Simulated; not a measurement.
# Na3LiSe8Nb4, PBE: a self-consistent calculation at fixed positions

Program: an electronic-structure code (development build), plane waves with its own PAW datasets. The cell is a crystal's, with a point defect. It was generated, and needn't be a real material.

## Input

Lengths are in Å, energies in eV and positions fractional. Keys for the starting density, mixing and convergence are left out.

```yaml
crystal:
  lattice:
    - [4.674823, 2.776939, -0.006965]
    - [-1.611059, 2.868365, -0.005991]
    - [-0.002385, -0.035252, 15.394285]
  atoms:
    - { symbol: Na, position: [0.012995, 0.010214, 0.002027] }
    - { symbol: Na, position: [0.495754, 0.49872, 0.002246] }
    - { symbol: Li, position: [0.008088, 0.004711, 0.499445] }
    - { symbol: Na, position: [0.497452, 0.503837, 0.497676] }
    - { symbol: Se, position: [0.16295, 0.500787, 0.152143] }
    - { symbol: Se, position: [0.670467, 0.989736, 0.152565] }
    - { symbol: Se, position: [0.333424, 0.006176, 0.652757] }
    - { symbol: Se, position: [0.838854, 0.496619, 0.650379] }
    - { symbol: Se, position: [0.170791, 0.497266, 0.345473] }
    - { symbol: Se, position: [0.663182, 0.002467, 0.346274] }
    - { symbol: Se, position: [0.337249, 0.994475, 0.849034] }
    - { symbol: Se, position: [0.833321, 0.501095, 0.848276] }
    - { symbol: Nb, position: [0.994646, 0.999395, 0.250807] }
    - { symbol: Nb, position: [0.498279, 0.494831, 0.250922] }
    - { symbol: Nb, position: [0.999812, 0.005406, 0.747802] }
    - { symbol: Nb, position: [0.4995, 0.494625, 0.750386] }
kpoints:
  mp_grid: { grid: [4, 6, 2], shift: [0.0, 0.0, 0.0] }
magnetization:
  spin_polarized: false
scf:
  occupations: { method: fermi_dirac }
  lower_state_search: "off"
hamiltonian:
  pseudopotentials: { kind: paw }
  xc: pbe
basis:
  ecutwfc: 420
```

## Result

- Free energy: -66632.9040 eV per cell, -4164.5565 eV per atom (its zero depends on the PAW datasets)
- Energy extrapolated to zero smearing: -66632.8875 eV per cell
- Valence electrons: 210
- k-points at the start of the run: 28
- Spin: not polarised

Electrons near each atom are the smooth valence density's integral over a sphere (radii in Å: Na 1.40, Li 1.40, Se 1.40, Nb 1.40). The spheres may overlap, only waves up to 11 Å⁻¹ are summed, and the values aren't ionic charges.

| Atom | Electrons |
|---|---|
| Na 1 | 8.34 |
| Na 2 | 8.34 |
| Li 3 | 2.43 |
| Na 4 | 8.33 |
| Se 5 | 15.62 |
| Se 6 | 15.66 |
| Se 7 | 15.66 |
| Se 8 | 15.61 |
| Se 9 | 15.69 |
| Se 10 | 15.70 |
| Se 11 | 15.61 |
| Se 12 | 15.60 |
| Nb 13 | 12.25 |
| Nb 14 | 12.25 |
| Nb 15 | 12.17 |
| Nb 16 | 12.16 |

Long-wave Fourier components of the smooth valence density, as its integral over the cell times exp(-iG·r), in electrons:

| h k l | d, Å | Re | Im |
|---|---|---|---|
| 0 0 1 | 15.394 | 5.97 | -0.78 |
| 0 0 2 | 7.697 | -59.2 | -0.40 |
| 1 0 0 | 5.436 | -5.48 | -0.96 |
| 0 0 3 | 5.131 | 6.40 | 0.81 |
| 1 0 -1 | 5.130 | 5.16 | -0.42 |
| 1 0 1 | 5.122 | 5.86 | -0.07 |
| 1 0 -2 | 4.445 | -5.58 | 1.32 |
| 1 0 2 | 4.435 | -5.04 | -3.23 |
| 0 0 4 | 3.849 | -19.3 | -1.05 |
| 1 0 -3 | 3.736 | 5.54 | -2.28 |
| 1 0 3 | 3.727 | 4.63 | -1.14 |
| 0 1 0 | 3.289 | -5.05 | -0.91 |
| 0 1 -1 | 3.219 | 4.14 | 0.55 |
| 0 1 1 | 3.214 | 5.74 | 0.93 |

This state isn't known to be the ground state.
